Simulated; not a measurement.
# As5Ge5, r2SCAN: a self-consistent calculation at fixed positions

Program: an electronic-structure code (development build), plane waves with its own PAW datasets. The cell is a slab in vacuum. It was generated, and needn't be a real material.

## Input

Lengths are in Å, energies in eV and positions fractional. Keys for the starting density, mixing and convergence are left out.

```yaml
crystal:
  lattice:
    - [3.633256, 0.0, 0.0]
    - [-1.837856, 3.456861, 0.0]
    - [0.0, 0.0, 30.73876069]
  atoms:
    - { symbol: As, position: [0.485724, 0.316764, 0.27652384] }
    - { symbol: As, position: [0.796245, 0.866833, 0.37903275] }
    - { symbol: As, position: [0.091166, 0.42988, 0.48079968] }
    - { symbol: As, position: [0.391467, 0.999904, 0.57772644] }
    - { symbol: As, position: [0.713026, 0.606016, 0.67832342] }
    - { symbol: Ge, position: [0.214688, 0.714296, 0.32126634] }
    - { symbol: Ge, position: [0.504822, 0.308829, 0.4228864] }
    - { symbol: Ge, position: [0.821103, 0.844282, 0.51810719] }
    - { symbol: Ge, position: [0.109412, 0.431154, 0.61823315] }
    - { symbol: Ge, position: [0.383625, 0.039669, 0.72347617] }
kpoints:
  mp_grid: { grid: [6, 5, 1], shift: [0.5, 0.5, 0.0] }
magnetization:
  spin_polarized: false
scf:
  occupations: { method: fermi_dirac }
  lower_state_search: "off"
hamiltonian:
  pseudopotentials: { kind: paw }
  xc: r2scan
efield:
  axis: 3
  dipole_correction: true
basis:
  ecutwfc: 500
```

## Result

- Free energy: -45835.1156 eV per cell, -4583.5116 eV per atom (its zero depends on the PAW datasets)
- Energy extrapolated to zero smearing: -45835.0615 eV per cell
- Valence electrons: 145
- k-points at the start of the run: 15
- Spin: not polarised

Electrons near each atom are the smooth valence density's integral over a sphere (radii in Å: As 1.40, Ge 1.40). The spheres may overlap, only waves up to 11 Å⁻¹ are summed, and the values aren't ionic charges.

| Atom | Electrons |
|---|---|
| As 1 | 13.89 |
| As 2 | 14.18 |
| As 3 | 14.32 |
| As 4 | 14.24 |
| As 5 | 14.13 |
| Ge 6 | 12.91 |
| Ge 7 | 13.00 |
| Ge 8 | 13.06 |
| Ge 9 | 12.97 |
| Ge 10 | 12.69 |

Long-wave Fourier components of the smooth valence density, as its integral over the cell times exp(-iG·r), in electrons:

| h k l | d, Å | Re | Im |
|---|---|---|---|
| 0 0 1 | 30.739 | -92.5 | -0.66 |
| 0 0 2 | 15.369 | 0.97 | 0.05 |
| 0 0 3 | 10.246 | 28.8 | 0.83 |
| 0 0 4 | 7.685 | 2.59 | -0.53 |
| 0 0 5 | 6.148 | -20.2 | -0.34 |
| 0 0 6 | 5.123 | -1.27 | 0.47 |
| 0 0 7 | 4.391 | 16.0 | -0.49 |
| 0 0 8 | 3.842 | 3.40 | 1.71 |
| 0 1 0 | 3.457 | -4.30 | 2.43 |
| 0 1 1 | 3.435 | 1.31 | 2.66 |
| 0 1 -1 | 3.435 | 4.98 | -9.21 |
| 0 0 9 | 3.415 | -26.6 | -3.25 |
| 0 1 2 | 3.373 | -0.46 | 0.78 |
| 0 1 -2 | 3.373 | 2.63 | -1.38 |

This state isn't known to be the ground state.
